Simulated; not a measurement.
# CsCr4As3, PBE with spin-orbit coupling: a self-consistent calculation at fixed positions

Program: an electronic-structure code (development build), plane waves with its own PAW datasets. The cell is a known structure type with other elements put in, at an estimated volume. It was generated, and needn't be a real material.

## Input

Lengths are in Å, energies in eV and positions fractional. Keys for the starting density, mixing and convergence are left out.

```yaml
crystal:
  lattice:
    - [4.141092, 0.0, 0.0]
    - [0.0, 4.141092, 0.0]
    - [0.0, 0.0, 10.475361]
  atoms:
    - { symbol: Cs, position: [0.0, 0.0, 0.5] }
    - { symbol: Cr, position: [0.0, 0.5, 0.15487], spin: 3, spin_axis: [0.0, 0.0, 1.0] }
    - { symbol: Cr, position: [0.5, 0.0, 0.15487], spin: -3, spin_axis: [0.0, 0.0, 1.0] }
    - { symbol: Cr, position: [0.0, 0.5, 0.84513], spin: 3, spin_axis: [0.0, 0.0, 1.0] }
    - { symbol: Cr, position: [0.5, 0.0, 0.84513], spin: -3, spin_axis: [0.0, 0.0, 1.0] }
    - { symbol: As, position: [0.5, 0.5, 0.28373] }
    - { symbol: As, position: [0.5, 0.5, 0.71627] }
    - { symbol: As, position: [0.0, 0.0, 0.0] }
kpoints:
  mp_grid: { grid: [4, 4, 2], shift: [0.5, 0.5, 0.5] }
magnetization:
  noncollinear: true
  spin_orbit: true
scf:
  occupations: { method: fermi_dirac }
hamiltonian:
  pseudopotentials: { kind: paw_fr }
  xc: pbe
basis:
  ecutwfc: 420
```

## Result

- Free energy: -33755.3852 eV per cell, -4219.4232 eV per atom (its zero depends on the PAW datasets)
- Energy extrapolated to zero smearing: -33755.2919 eV per cell
- Valence electrons: 110
- k-points at the start of the run: 3
- Spin: spinor wavefunctions
- Total spin moment of the cell: about (0.0, 0.0, 0.0) μB

Electrons near each atom are the smooth valence density's integral over a sphere (radii in Å: Cs 1.40, Cr 1.40, As 1.40). The spheres may overlap, only waves up to 11 Å⁻¹ are summed, and the values aren't ionic charges. The spin moments are the program's own, under a smooth weight round each atom that overlaps its neighbours', so an atom can show some of a neighbour's spin and they needn't add up to the total.

| Atom | Electrons | Spin moment (x, y, z), μB |
|---|---|---|
| Cs 1 | 6.71 | 0.00, 0.00, 0.00 |
| Cr 2 | 13.24 | 0.00, 0.00, 2.69 |
| Cr 3 | 13.24 | 0.00, 0.00, -2.69 |
| Cr 4 | 13.24 | 0.00, 0.00, 2.69 |
| Cr 5 | 13.24 | 0.00, 0.00, -2.69 |
| As 6 | 14.29 | 0.00, 0.00, 0.00 |
| As 7 | 14.29 | 0.00, 0.00, 0.00 |
| As 8 | 14.33 | 0.00, 0.00, 0.00 |

Long-wave Fourier components of the smooth valence density, as its integral over the cell times exp(-iG·r), in electrons:

| h k l | d, Å | Re | Im |
|---|---|---|---|
| 0 0 1 | 10.475 | 30.5 | 0.00 |
| 0 0 2 | 5.238 | -22.5 | 0.00 |
| 0 1 0 | 4.141 | -7.21 | 0.00 |
| 1 0 0 | 4.141 | -7.21 | 0.00 |
| 0 1 1 | 3.851 | 12.0 | 0.00 |
| 0 1 -1 | 3.851 | 12.0 | 0.00 |
| 1 0 1 | 3.851 | 12.0 | 0.00 |
| 1 0 -1 | 3.851 | 12.0 | 0.00 |
| 0 0 3 | 3.492 | -19.7 | 0.00 |
| 0 1 2 | 3.248 | 33.3 | 0.00 |
| 0 1 -2 | 3.248 | 33.3 | 0.00 |
| 1 0 2 | 3.248 | 33.3 | 0.00 |
| 1 0 -2 | 3.248 | 33.3 | 0.00 |
| 1 1 0 | 2.928 | -4.19 | 0.00 |

A later search on this cell and these settings reached a state 14 meV per atom lower, so the state above isn't the ground state.
